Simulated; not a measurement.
# C2Cl2O4Pb2, PBE: a self-consistent calculation at fixed positions

Program: an electronic-structure code (development build), plane waves with its own PAW datasets. The cell is disordered. It was generated, and needn't be a real material.

## Input

Lengths are in Å, energies in eV and positions fractional. Keys for the starting density, mixing and convergence are left out.

```yaml
crystal:
  lattice:
    - [5.858248, 0.541353, -0.626956]
    - [0.618775, 5.356732, 0.564879]
    - [-0.227216, -0.517265, 5.45419]
  atoms:
    - { symbol: C, position: [0.117356, 0.890548, 0.127655] }
    - { symbol: C, position: [0.782034, 0.206481, 0.247341] }
    - { symbol: Cl, position: [0.186184, 0.430689, 0.241197] }
    - { symbol: Cl, position: [0.758113, 0.04045, 0.82251] }
    - { symbol: O, position: [0.552496, 0.363763, 0.520643] }
    - { symbol: O, position: [0.84711, 0.527447, 0.479748] }
    - { symbol: O, position: [0.372771, 0.747766, 0.462379] }
    - { symbol: O, position: [0.973176, 0.870983, 0.476675] }
    - { symbol: Pb, position: [0.210592, 0.192231, 0.746907] }
    - { symbol: Pb, position: [0.519536, 0.62589, 0.956991] }
kpoints:
  mp_grid: { grid: [3, 4, 4], shift: [0.0, 0.0, 0.0] }
magnetization:
  spin_polarized: false
scf:
  occupations: { method: fermi_dirac, width: 0.0298 }
  lower_state_search: "off"
hamiltonian:
  pseudopotentials: { kind: paw }
  xc: pbe
basis:
  ecutwfc: 420
```

## Result

- Free energy: -28718.9581 eV per cell, -2871.8958 eV per atom (its zero depends on the PAW datasets)
- Energy extrapolated to zero smearing: -28718.9443 eV per cell
- Valence electrons: 74
- k-points at the start of the run: 26
- Spin: not polarised

Electrons near each atom are the smooth valence density's integral over a sphere (radii in Å: C 1.06, Cl 1.28, O 0.95, Pb 1.40). The spheres may overlap, only waves up to 11 Å⁻¹ are summed, and the values aren't ionic charges.

| Atom | Electrons |
|---|---|
| C 1 | 2.98 |
| C 2 | 2.91 |
| Cl 3 | 6.08 |
| Cl 4 | 6.10 |
| O 5 | 5.27 |
| O 6 | 5.23 |
| O 7 | 5.28 |
| O 8 | 5.23 |
| Pb 9 | 11.77 |
| Pb 10 | 11.74 |

Long-wave Fourier components of the smooth valence density, as its integral over the cell times exp(-iG·r), in electrons:

| h k l | d, Å | Re | Im |
|---|---|---|---|
| 1 0 0 | 5.732 | -3.26 | -4.81 |
| 0 0 1 | 5.413 | -6.17 | 5.69 |
| 0 1 0 | 5.317 | -5.34 | -0.98 |
| 1 1 0 | 4.345 | 8.95 | -5.71 |
| 1 0 -1 | 4.291 | -8.44 | 3.70 |
| 0 1 1 | 3.865 | 8.49 | 8.49 |
| 0 1 -1 | 3.726 | -5.03 | -5.70 |
| 1 0 1 | 3.656 | -5.26 | -5.62 |
| 1 -1 0 | 3.566 | 12.9 | 3.14 |
| 1 1 -1 | 3.549 | -4.43 | 1.57 |
| 1 1 1 | 3.248 | 5.19 | -9.50 |
| 1 -1 -1 | 3.163 | 5.52 | 1.63 |
| 2 0 0 | 2.866 | -0.73 | -1.29 |
| 1 -1 1 | 2.822 | 4.72 | 21.2 |

This state isn't known to be the ground state.
